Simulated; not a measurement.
# HfF6Rb2, PBE: a self-consistent calculation at fixed positions

Program: an electronic-structure code (development build), plane waves with its own PAW datasets. The cell is strained, with displaced atoms. It was generated, and needn't be a real material.

## Input

Lengths are in Å, energies in eV and positions fractional. Keys for the starting density, mixing and convergence are left out.

```yaml
crystal:
  lattice:
    - [6.230941, 0.026494, -0.046799]
    - [-3.092526, 5.385092, -0.00594]
    - [-0.036736, -0.026593, 4.899231]
  atoms:
    - { symbol: Hf, position: [0.995578, 0.01001, 0.976265] }
    - { symbol: F, position: [0.188711, 0.846482, 0.221048] }
    - { symbol: F, position: [0.132123, 0.319791, 0.222573] }
    - { symbol: F, position: [0.639498, 0.828353, 0.222429] }
    - { symbol: F, position: [0.805774, 0.141586, 0.778044] }
    - { symbol: F, position: [0.338115, 0.174029, 0.788091] }
    - { symbol: F, position: [0.844611, 0.659792, 0.803507] }
    - { symbol: Rb, position: [0.331867, 0.653268, 0.67858] }
    - { symbol: Rb, position: [0.682205, 0.351264, 0.298817] }
kpoints:
  mp_grid: { grid: [4, 4, 4], shift: [0.5, 0.0, 0.5] }
magnetization:
  spin_polarized: false
scf:
  occupations: { method: fermi_dirac }
  lower_state_search: "off"
hamiltonian:
  pseudopotentials: { kind: paw }
  xc: pbe
basis:
  ecutwfc: 420
```

## Result

- Free energy: -27119.3846 eV per cell, -3013.2650 eV per atom (its zero depends on the PAW datasets)
- Energy extrapolated to zero smearing: -27119.3846 eV per cell
- Valence electrons: 86
- k-points at the start of the run: 32
- Spin: not polarised

Electrons near each atom are the smooth valence density's integral over a sphere (radii in Å: Hf 1.40, F 0.96, Rb 1.40). The spheres may overlap, only waves up to 11 Å⁻¹ are summed, and the values aren't ionic charges.

| Atom | Electrons |
|---|---|
| Hf 1 | 24.01 |
| F 2 | 6.67 |
| F 3 | 6.71 |
| F 4 | 6.66 |
| F 5 | 6.72 |
| F 6 | 6.69 |
| F 7 | 6.70 |
| Rb 8 | 7.46 |
| Rb 9 | 7.45 |

Long-wave Fourier components of the smooth valence density, as its integral over the cell times exp(-iG·r), in electrons:

| h k l | d, Å | Re | Im |
|---|---|---|---|
| 1 0 0 | 5.416 | 21.1 | 0.99 |
| 0 1 0 | 5.398 | 21.9 | -1.32 |
| 1 -1 0 | 5.377 | 19.7 | 2.80 |
| 0 0 1 | 4.899 | 24.8 | 2.36 |
| 1 0 -1 | 3.667 | 24.0 | -0.81 |
| 0 1 -1 | 3.647 | 19.9 | -4.06 |
| 1 -1 -1 | 3.635 | 19.3 | -4.28 |
| 0 1 1 | 3.608 | 24.1 | 1.46 |
| 1 -1 1 | 3.608 | 24.1 | 4.14 |
| 1 0 1 | 3.600 | 19.6 | 3.77 |
| 1 1 0 | 3.127 | 15.0 | -2.78 |
| 2 -1 0 | 3.115 | 15.0 | 0.72 |
| 1 -2 0 | 3.105 | 14.9 | 4.79 |
| 2 0 0 | 2.708 | -1.56 | 0.17 |

This state isn't known to be the ground state.
